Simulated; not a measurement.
# O2Na5SNi, a composed functional: a self-consistent calculation at fixed positions

Program: an electronic-structure code (development build), plane waves with its own PAW datasets. The cell matches entry 1534550 of the Crystallography Open Database, at 1.018 times its volume per atom.

## Input

Lengths are in Å, energies in eV and positions fractional. Keys for the starting density, mixing and convergence are left out.

```yaml
crystal:
  lattice:
    - [4.60911646, 0.0, 0.0]
    - [0.0, 4.60911646, 0.0]
    - [0.0, 0.0, 8.18977069]
  atoms:
    - { symbol: O, position: [0.0, 0.0, 0.2191] }
    - { symbol: O, position: [0.0, 0.0, 0.7809] }
    - { symbol: Na, position: [0.0, 0.5, 0.2575] }
    - { symbol: Na, position: [0.5, 0.0, 0.2575] }
    - { symbol: Na, position: [0.0, 0.5, 0.7425] }
    - { symbol: Na, position: [0.5, 0.0, 0.7425] }
    - { symbol: S, position: [0.5, 0.5, 0.5] }
    - { symbol: Na, position: [0.0, 0.0, 0.5] }
    - { symbol: Ni, position: [0.0, 0.0, 0.0] }
kpoints:
  mp_grid: { grid: [4, 4, 3], shift: [0.5, 0.5, 0.0] }
magnetization:
  spin_polarized: false
scf:
  occupations: { method: gaussian, width: 0.2838 }
  lower_state_search: "off"
hamiltonian:
  pseudopotentials: { kind: paw }
  xc: { exchange: rpw86, correlation: lda }
basis:
  ecutwfc: 420
```

## Result

- Free energy: -15534.4823 eV per cell, -1726.0536 eV per atom (its zero depends on the PAW datasets)
- Energy extrapolated to zero smearing: -15534.3557 eV per cell
- Valence electrons: 81
- k-points at the start of the run: 6
- Spin: not polarised

Electrons near each atom are the smooth valence density's integral over a sphere (radii in Å: O 0.95, Na 1.40, S 1.32, Ni 1.38). The spheres may overlap, only waves up to 11 Å⁻¹ are summed, and the values aren't ionic charges.

| Atom | Electrons |
|---|---|
| O 1 | 5.69 |
| O 2 | 5.69 |
| Na 3 | 8.36 |
| Na 4 | 8.36 |
| Na 5 | 8.36 |
| Na 6 | 8.36 |
| S 7 | 5.31 |
| Na 8 | 8.35 |
| Ni 9 | 18.13 |

Long-wave Fourier components of the smooth valence density, as its integral over the cell times exp(-iG·r), in electrons:

| h k l | d, Å | Re | Im |
|---|---|---|---|
| 0 0 1 | 8.190 | 3.88 | 0.00 |
| 0 1 0 | 4.609 | 30.0 | 0.00 |
| 1 0 0 | 4.609 | 30.0 | 0.00 |
| 0 0 2 | 4.095 | -12.6 | 0.00 |
| 0 1 1 | 4.017 | 14.0 | 0.00 |
| 0 1 -1 | 4.017 | 14.0 | 0.00 |
| 1 0 1 | 4.017 | 14.0 | 0.00 |
| 1 0 -1 | 4.017 | 14.0 | 0.00 |
| 1 1 0 | 3.259 | 6.13 | 0.00 |
| 1 -1 0 | 3.259 | 6.13 | 0.00 |
| 0 1 2 | 3.061 | 8.93 | 0.00 |
| 0 1 -2 | 3.061 | 8.93 | 0.00 |
| 1 0 2 | 3.061 | 8.93 | 0.00 |
| 1 0 -2 | 3.061 | 8.93 | 0.00 |

This state isn't known to be the ground state.
